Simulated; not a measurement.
# SrTiO3, a composed functional: a self-consistent calculation at fixed positions

Program: an electronic-structure code (development build), plane waves with its own PAW datasets. The cell is strained, with displaced atoms. It was generated, and needn't be a real material.

## Input

Lengths are in Å, energies in eV and positions fractional. Keys for the starting density, mixing and convergence are left out.

```yaml
crystal:
  lattice:
    - [3.949422, -0.024097, 0.048866]
    - [-0.024097, 3.969505, -0.008373]
    - [0.048866, -0.008373, 3.939277]
  atoms:
    - { symbol: Sr, position: [0.4875, 0.501391, 0.5017] }
    - { symbol: Ti, position: [0.006539, 0.986735, 0.993569], spin: 1.0 }
    - { symbol: O, position: [0.494442, 0.011643, 0.991286] }
    - { symbol: O, position: [0.037278, 0.489046, 0.023506] }
    - { symbol: O, position: [0.995808, 0.994274, 0.512737] }
kpoints:
  mp_grid: { grid: [3, 3, 3], shift: [0, 0, 0] }
magnetization:
  spin_polarized: true
scf:
  occupations: { method: gaussian, width: 0.1505 }
hamiltonian:
  pseudopotentials: { kind: paw }
  xc:
    exchange: pbe
    correlation: pbe
    exx: { coeff: 0.145, omega: 0.3 }
basis:
  ecutwfc: 420
```

## Result

The hybrid ran on the mesh above. Its free energy and density were then corrected to a 5×5×5 mesh, by adding the change that a PBE run showed between the two meshes.

- Free energy: -7755.2117 eV per cell, -1551.0423 eV per atom (its zero depends on the PAW datasets)
- Valence electrons: 40
- k-points at the start of the run: 14
- Spin: collinear, with every site's spin moment under 0.01 μB

Electrons near each atom are the smooth valence density's integral over a sphere (radii in Å: Sr 1.40, Ti 1.40, O 0.95). The spheres may overlap, only waves up to 11 Å⁻¹ are summed, and the values aren't ionic charges.

| Atom | Electrons |
|---|---|
| Sr 1 | 8.03 |
| Ti 2 | 11.84 |
| O 3 | 5.74 |
| O 4 | 5.74 |
| O 5 | 5.75 |

Long-wave Fourier components of the smooth valence density, as its integral over the cell times exp(-iG·r), in electrons:

| h k l | d, Å | Re | Im |
|---|---|---|---|
| 0 1 0 | 3.969 | 7.58 | 0.21 |
| 1 0 0 | 3.948 | 7.49 | -2.10 |
| 0 0 1 | 3.938 | 7.56 | 0.36 |
| 1 0 1 | 2.824 | 6.39 | -1.49 |
| 1 -1 0 | 2.816 | 6.83 | 0.32 |
| 0 1 -1 | 2.801 | 6.72 | -1.71 |
| 0 1 1 | 2.790 | 6.57 | 1.22 |
| 1 1 0 | 2.783 | 6.62 | 1.73 |
| 1 0 -1 | 2.755 | 6.48 | -0.93 |
| 1 -1 1 | 2.313 | -8.08 | 0.62 |
| 1 1 1 | 2.288 | -8.20 | 1.40 |
| 1 -1 -1 | 2.269 | -8.26 | -1.11 |
| 1 1 -1 | 2.257 | -8.12 | -0.36 |
| 0 2 0 | 1.985 | 15.9 | 0.93 |

This state isn't known to be the ground state.
